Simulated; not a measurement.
# Ge2Rh2, HSE06: a self-consistent calculation at fixed positions

Program: an electronic-structure code (development build), plane waves with its own PAW datasets. The cell is a known structure type with other elements put in, at an estimated volume. It was generated, and needn't be a real material.

## Input

Lengths are in Å, energies in eV and positions fractional. Keys for the starting density, mixing and convergence are left out.

```yaml
crystal:
  lattice:
    - [1.809186, 3.133601, 0.0]
    - [-1.809186, 3.133601, 0.0]
    - [0.0, 0.0, 5.051174]
  atoms:
    - { symbol: Ge, position: [0.3333, 0.3334, 0.25] }
    - { symbol: Ge, position: [0.6666, 0.6667, 0.75] }
    - { symbol: Rh, position: [0.0, 0.0, 0.0] }
    - { symbol: Rh, position: [0.0, 0.0, 0.5] }
kpoints:
  mp_grid: { grid: [4, 4, 2], shift: [0, 0, 0] }
magnetization:
  spin_polarized: false
scf:
  occupations: { method: fermi_dirac, width: 0.0112 }
hamiltonian:
  pseudopotentials: { kind: paw }
  xc: hse06
basis:
  ecutwfc: 420
```

## Result

The hybrid ran on the mesh above. Its free energy and density were then corrected to a 6×6×4 mesh, by adding the change that a PBE run showed between the two meshes.

- Free energy: -21402.9671 eV per cell, -5350.7418 eV per atom (its zero depends on the PAW datasets)
- Valence electrons: 62
- k-points at the start of the run: 14
- Spin: not polarised

Electrons near each atom are the smooth valence density's integral over a sphere (radii in Å: Ge 1.40, Rh 1.40). The spheres may overlap, only waves up to 11 Å⁻¹ are summed, and the values aren't ionic charges.

| Atom | Electrons |
|---|---|
| Ge 1 | 13.47 |
| Ge 2 | 13.47 |
| Rh 3 | 16.94 |
| Rh 4 | 16.94 |

Long-wave Fourier components of the smooth valence density, as its integral over the cell times exp(-iG·r), in electrons:

| h k l | d, Å | Re | Im |
|---|---|---|---|
| 0 1 0 | 3.134 | 12.4 | 0.01 |
| 1 0 0 | 3.134 | 12.4 | -0.01 |
| 1 1 0 | 3.134 | 12.4 | 0.00 |
| 0 1 1 | 2.663 | -15.5 | 0.00 |
| 0 1 -1 | 2.663 | 15.5 | 0.00 |
| 1 0 1 | 2.663 | -15.5 | 0.00 |
| 1 0 -1 | 2.663 | 15.5 | 0.00 |
| 1 1 1 | 2.663 | 15.5 | 0.00 |
| 1 1 -1 | 2.663 | -15.5 | 0.00 |
| 0 0 2 | 2.526 | 0.81 | 0.00 |
| 0 1 2 | 1.966 | 20.2 | 0.00 |
| 0 1 -2 | 1.966 | 20.2 | 0.00 |
| 1 0 2 | 1.966 | 20.2 | 0.00 |
| 1 0 -2 | 1.966 | 20.2 | 0.00 |

This state isn't known to be the ground state.
